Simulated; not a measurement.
# Si2Rh2Lu, LDA with spin-orbit coupling: a self-consistent calculation at fixed positions

Program: an electronic-structure code (development build), plane waves with its own PAW datasets. The cell is a known structure type with other elements put in, at an estimated volume. It was generated, and needn't be a real material.

## Input

Lengths are in Å, energies in eV and positions fractional. Keys for the starting density, mixing and convergence are left out.

```yaml
crystal:
  lattice:
    - [0.0, 3.944456, 0.0]
    - [3.944456, 0.0, 0.0]
    - [1.972228, 1.972228, -4.682514]
  atoms:
    - { symbol: Si, position: [0.371, 0.371, 0.258] }
    - { symbol: Si, position: [0.629, 0.629, 0.742] }
    - { symbol: Rh, position: [0.75, 0.25, 0.5], spin: 1, spin_axis: [0.36186, 0.36186, -0.85914] }
    - { symbol: Rh, position: [0.25, 0.75, 0.5], spin: -1, spin_axis: [0.36186, 0.36186, -0.85914] }
    - { symbol: Lu, position: [0.0, 0.0, 0.0] }
kpoints:
  mp_grid: { grid: [5, 5, 4], shift: [0.0, 0.0, 0.0] }
magnetization:
  noncollinear: true
  spin_orbit: true
scf:
  occupations: { method: gaussian, width: 0.0121 }
hamiltonian:
  pseudopotentials: { kind: paw_fr }
  xc: lda
basis:
  ecutwfc: 420
```

## Result

- Free energy: -28292.7429 eV per cell, -5658.5486 eV per atom (its zero depends on the PAW datasets)
- Energy extrapolated to zero smearing: -28292.7426 eV per cell
- Valence electrons: 67
- k-points at the start of the run: 60
- Spin: spinor wavefunctions, with every site's spin moment under 0.01 μB

Electrons near each atom are the smooth valence density's integral over a sphere (radii in Å: Si 1.40, Rh 1.40, Lu 1.40). The spheres may overlap, only waves up to 11 Å⁻¹ are summed, and the values aren't ionic charges.

| Atom | Electrons |
|---|---|
| Si 1 | 4.38 |
| Si 2 | 4.38 |
| Rh 3 | 16.95 |
| Rh 4 | 16.95 |
| Lu 5 | 22.99 |

Long-wave Fourier components of the smooth valence density, as its integral over the cell times exp(-iG·r), in electrons:

| h k l | d, Å | Re | Im |
|---|---|---|---|
| 0 0 1 | 4.683 | -7.09 | 0.00 |
| 0 1 0 | 3.635 | 16.6 | 0.00 |
| 0 1 1 | 3.635 | 16.6 | 0.00 |
| 1 0 0 | 3.635 | 16.6 | 0.00 |
| 1 0 1 | 3.635 | 16.6 | 0.00 |
| 1 1 1 | 2.789 | -1.97 | 0.00 |
| 1 -1 0 | 2.789 | -1.98 | 0.00 |
| 0 1 2 | 2.448 | 15.8 | 0.00 |
| 0 1 -1 | 2.448 | 15.8 | 0.00 |
| 1 0 2 | 2.448 | 15.8 | 0.00 |
| 1 0 -1 | 2.448 | 15.8 | 0.00 |
| 1 1 0 | 2.396 | 31.7 | 0.00 |
| 1 1 2 | 2.396 | 31.7 | 0.00 |
| 1 -1 1 | 2.396 | 31.7 | 0.00 |

This state isn't known to be the ground state.
